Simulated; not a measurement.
# Pt7Sb4Sm2Ho, PBE: a self-consistent calculation at fixed positions

Program: an electronic-structure code (development build), plane waves with its own PAW datasets. The cell is a crystal's, with a point defect. It was generated, and needn't be a real material.

## Input

Lengths are in Å, energies in eV and positions fractional. Keys for the starting density, mixing and convergence are left out.

```yaml
crystal:
  lattice:
    - [0.004261, 4.157467, -0.010889]
    - [7.977963, -2.070556, -0.031419]
    - [-1.65342, 2.097512, -7.827706]
  atoms:
    - { symbol: Pt, position: [0.959772, 0.702666, 0.718562] }
    - { symbol: Pt, position: [0.988195, 0.284499, 0.300116] }
    - { symbol: Sb, position: [0.184062, 0.355969, 0.998191] }
    - { symbol: Sb, position: [0.817324, 0.675071, 0.041815] }
    - { symbol: Pt, position: [0.342797, 0.596701, 0.819507] }
    - { symbol: Pt, position: [0.562598, 0.370626, 0.132911] }
    - { symbol: Sm, position: [0.150073, 0.682572, 0.308266] }
    - { symbol: Sm, position: [0.803901, 0.335084, 0.695943] }
    - { symbol: Pt, position: [0.412489, 0.474149, 0.472704] }
    - { symbol: Ho, position: [0.499693, 0.990534, 0.973562] }
    - { symbol: Sb, position: [0.362286, 0.105983, 0.409246] }
    - { symbol: Sb, position: [0.659773, 0.839865, 0.586385] }
    - { symbol: Pt, position: [0.205542, 0.093216, 0.71766] }
    - { symbol: Pt, position: [0.784757, 0.922891, 0.293238] }
kpoints:
  mp_grid: { grid: [5, 3, 3], shift: [0.5, 0.0, 0.5] }
magnetization:
  spin_polarized: false
scf:
  occupations: { method: fermi_dirac }
  lower_state_search: "off"
hamiltonian:
  pseudopotentials: { kind: paw }
  xc: pbe
basis:
  ecutwfc: 420
```

## Result

- Free energy: -141400.1346 eV per cell, -10100.0096 eV per atom (its zero depends on the PAW datasets)
- Energy extrapolated to zero smearing: -141399.0162 eV per cell
- Valence electrons: 239
- k-points at the start of the run: 23
- Spin: not polarised

Electrons near each atom are the smooth valence density's integral over a sphere (radii in Å: Pt 1.40, Sb 1.40, Sm 1.40, Ho 1.40). The spheres may overlap, only waves up to 11 Å⁻¹ are summed, and the values aren't ionic charges.

| Atom | Electrons |
|---|---|
| Pt 1 | 17.46 |
| Pt 2 | 17.34 |
| Sb 3 | 14.04 |
| Sb 4 | 13.53 |
| Pt 5 | 17.52 |
| Pt 6 | 17.80 |
| Sm 7 | 13.97 |
| Sm 8 | 13.92 |
| Pt 9 | 17.12 |
| Ho 10 | 18.93 |
| Sb 11 | 13.49 |
| Sb 12 | 13.44 |
| Pt 13 | 17.20 |
| Pt 14 | 17.42 |

Long-wave Fourier components of the smooth valence density, as its integral over the cell times exp(-iG·r), in electrons:

| h k l | d, Å | Re | Im |
|---|---|---|---|
| 0 0 1 | 7.830 | -1.62 | 0.31 |
| 0 1 0 | 7.815 | -11.8 | -0.66 |
| 0 1 -1 | 6.194 | 8.16 | 0.76 |
| 0 1 1 | 5.044 | -21.7 | -2.33 |
| 1 -1 1 | 3.943 | -2.69 | -8.58 |
| 1 0 0 | 3.939 | -8.11 | -6.18 |
| 0 0 2 | 3.915 | -16.1 | 6.50 |
| 0 2 0 | 3.907 | -1.41 | 6.18 |
| 1 0 1 | 3.851 | 2.97 | 1.87 |
| 1 -1 0 | 3.837 | 9.75 | 3.50 |
| 0 1 -2 | 3.824 | 1.12 | -11.8 |
| 0 2 -1 | 3.819 | -21.9 | -0.54 |
| 1 -1 2 | 3.274 | -17.8 | -9.61 |
| 1 1 0 | 3.267 | -25.2 | 15.5 |

This state isn't known to be the ground state.
